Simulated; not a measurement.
# O8La2Si2, PBE: a self-consistent calculation at fixed positions

Program: an electronic-structure code (development build), plane waves with its own PAW datasets. The cell is a known structure type with other elements put in, then strained and with its atoms displaced. It was generated, and needn't be a real material.

## Input

Lengths are in Å, energies in eV and positions fractional. Keys for the starting density, mixing and convergence are left out.

```yaml
crystal:
  lattice:
    - [-3.589956, 3.505498, 3.129218]
    - [3.528773, -3.549665, 3.109947]
    - [3.591882, 3.55159, -3.179238]
  atoms:
    - { symbol: O, position: [0.508983, 0.325435, 0.182831] }
    - { symbol: O, position: [0.072471, 0.406207, 0.347299] }
    - { symbol: O, position: [0.143417, 0.320458, 0.8357] }
    - { symbol: O, position: [0.076947, 0.741106, 0.679294] }
    - { symbol: O, position: [0.251734, 0.919295, 0.327317] }
    - { symbol: O, position: [0.672032, 0.519837, 0.827604] }
    - { symbol: O, position: [0.601134, 0.932859, 0.660777] }
    - { symbol: O, position: [0.665407, 0.834668, 0.160802] }
    - { symbol: La, position: [0.002545, 0.017985, 0.99079] }
    - { symbol: La, position: [0.760394, 0.262278, 0.509045] }
    - { symbol: Si, position: [0.491051, 0.485286, 0.975023] }
    - { symbol: Si, position: [0.242275, 0.7378, 0.483243] }
kpoints:
  mp_grid: { grid: [4, 4, 4], shift: [0.0, 0.5, 0.5] }
magnetization:
  spin_polarized: false
scf:
  occupations: { method: fermi_dirac }
  lower_state_search: "off"
hamiltonian:
  pseudopotentials: { kind: paw }
  xc: pbe
basis:
  ecutwfc: 420
```

## Result

- Free energy: -18322.1067 eV per cell, -1526.8422 eV per atom (its zero depends on the PAW datasets)
- Energy extrapolated to zero smearing: -18321.9916 eV per cell
- Valence electrons: 78
- k-points at the start of the run: 32
- Spin: not polarised

Electrons near each atom are the smooth valence density's integral over a sphere (radii in Å: O 0.95, La 1.40, Si 1.40). The spheres may overlap, only waves up to 11 Å⁻¹ are summed, and the values aren't ionic charges.

| Atom | Electrons |
|---|---|
| O 1 | 5.72 |
| O 2 | 5.90 |
| O 3 | 5.88 |
| O 4 | 5.75 |
| O 5 | 5.79 |
| O 6 | 5.86 |
| O 7 | 5.79 |
| O 8 | 5.74 |
| La 9 | 8.45 |
| La 10 | 8.50 |
| Si 11 | 7.07 |
| Si 12 | 7.26 |

Long-wave Fourier components of the smooth valence density, as its integral over the cell times exp(-iG·r), in electrons:

| h k l | d, Å | Re | Im |
|---|---|---|---|
| 0 0 1 | 5.013 | -0.48 | 1.08 |
| 1 -1 0 | 5.011 | -0.56 | 0.88 |
| 1 0 -1 | 4.738 | 2.76 | -3.82 |
| 0 1 -1 | 4.707 | 3.18 | 2.51 |
| 0 1 0 | 4.647 | 1.50 | -2.85 |
| 1 0 0 | 4.641 | 3.24 | 2.95 |
| 1 -1 -1 | 3.560 | 23.5 | -0.37 |
| 1 -1 1 | 3.528 | 21.6 | 1.14 |
| 1 1 -1 | 3.119 | 0.47 | -0.60 |
| 1 0 -2 | 2.860 | -5.50 | -6.18 |
| 0 1 -2 | 2.845 | -4.71 | 4.47 |
| 2 -1 -1 | 2.844 | -3.76 | -3.51 |
| 1 -2 1 | 2.824 | -5.08 | -5.49 |
| 1 -2 0 | 2.819 | -4.99 | 4.83 |

This state isn't known to be the ground state.
